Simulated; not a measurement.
# Be2Li2P2, r2SCAN: a self-consistent calculation at fixed positions

Program: an electronic-structure code (development build), plane waves with its own PAW datasets. The cell is disordered. It was generated, and needn't be a real material.

## Input

Lengths are in Å, energies in eV and positions fractional. Keys for the starting density, mixing and convergence are left out.

```yaml
crystal:
  lattice:
    - [4.105726, -0.411609, 0.007751]
    - [0.55579, 4.055216, 0.053064]
    - [-1.414735, 0.543846, 4.797298]
  atoms:
    - { symbol: Be, position: [0.286165, 0.785272, 0.557675] }
    - { symbol: Be, position: [0.844837, 0.194977, 0.539099] }
    - { symbol: Li, position: [0.634974, 0.761303, 0.245186] }
    - { symbol: Li, position: [0.461872, 0.25313, 0.820603] }
    - { symbol: P, position: [0.034544, 0.944229, 0.983728] }
    - { symbol: P, position: [0.144893, 0.415573, 0.228374] }
kpoints:
  mp_grid: { grid: [5, 5, 4], shift: [0.5, 0.0, 0.0] }
magnetization:
  spin_polarized: false
scf:
  occupations: { method: fermi_dirac, width: 0.0708 }
  lower_state_search: "off"
hamiltonian:
  pseudopotentials: { kind: paw }
  xc: r2scan
basis:
  ecutwfc: 500
```

## Result

- Free energy: -2113.5237 eV per cell, -352.2540 eV per atom (its zero depends on the PAW datasets)
- Energy extrapolated to zero smearing: -2113.5090 eV per cell
- Valence electrons: 20
- k-points at the start of the run: 51
- Spin: not polarised

Electrons near each atom are the smooth valence density's integral over a sphere (radii in Å: Be 1.31, Li 1.40, P 1.39). The spheres may overlap, only waves up to 11 Å⁻¹ are summed, and the values aren't ionic charges.

| Atom | Electrons |
|---|---|
| Be 1 | 1.62 |
| Be 2 | 1.68 |
| Li 3 | 3.10 |
| Li 4 | 2.95 |
| P 5 | 4.65 |
| P 6 | 4.63 |

Long-wave Fourier components of the smooth valence density, as the integral over the cell of the density times exp(-iG·r), in electrons:

| h k l | d, Å | Re | Im |
|---|---|---|---|
| 0 0 1 | 4.795 | 2.54 | -2.48 |
| 0 1 0 | 4.072 | 0.96 | -0.39 |
| 1 0 0 | 3.943 | 1.24 | -1.80 |
| 1 0 -1 | 3.607 | 1.26 | 0.76 |
| 0 1 1 | 3.262 | 3.94 | 1.75 |
| 0 1 -1 | 2.966 | -1.45 | -1.91 |
| 1 1 0 | 2.926 | -0.93 | 1.18 |
| 1 -1 0 | 2.748 | 2.16 | 0.54 |
| 1 -1 -1 | 2.720 | -2.31 | -0.81 |
| 1 0 1 | 2.684 | 1.18 | -1.46 |
| 1 1 -1 | 2.680 | 2.38 | -1.42 |
| 0 0 2 | 2.397 | -2.32 | 0.93 |
| 1 0 -2 | 2.381 | 2.22 | 0.56 |
| 1 1 1 | 2.347 | -1.85 | 2.68 |

This state isn't known to be the ground state.
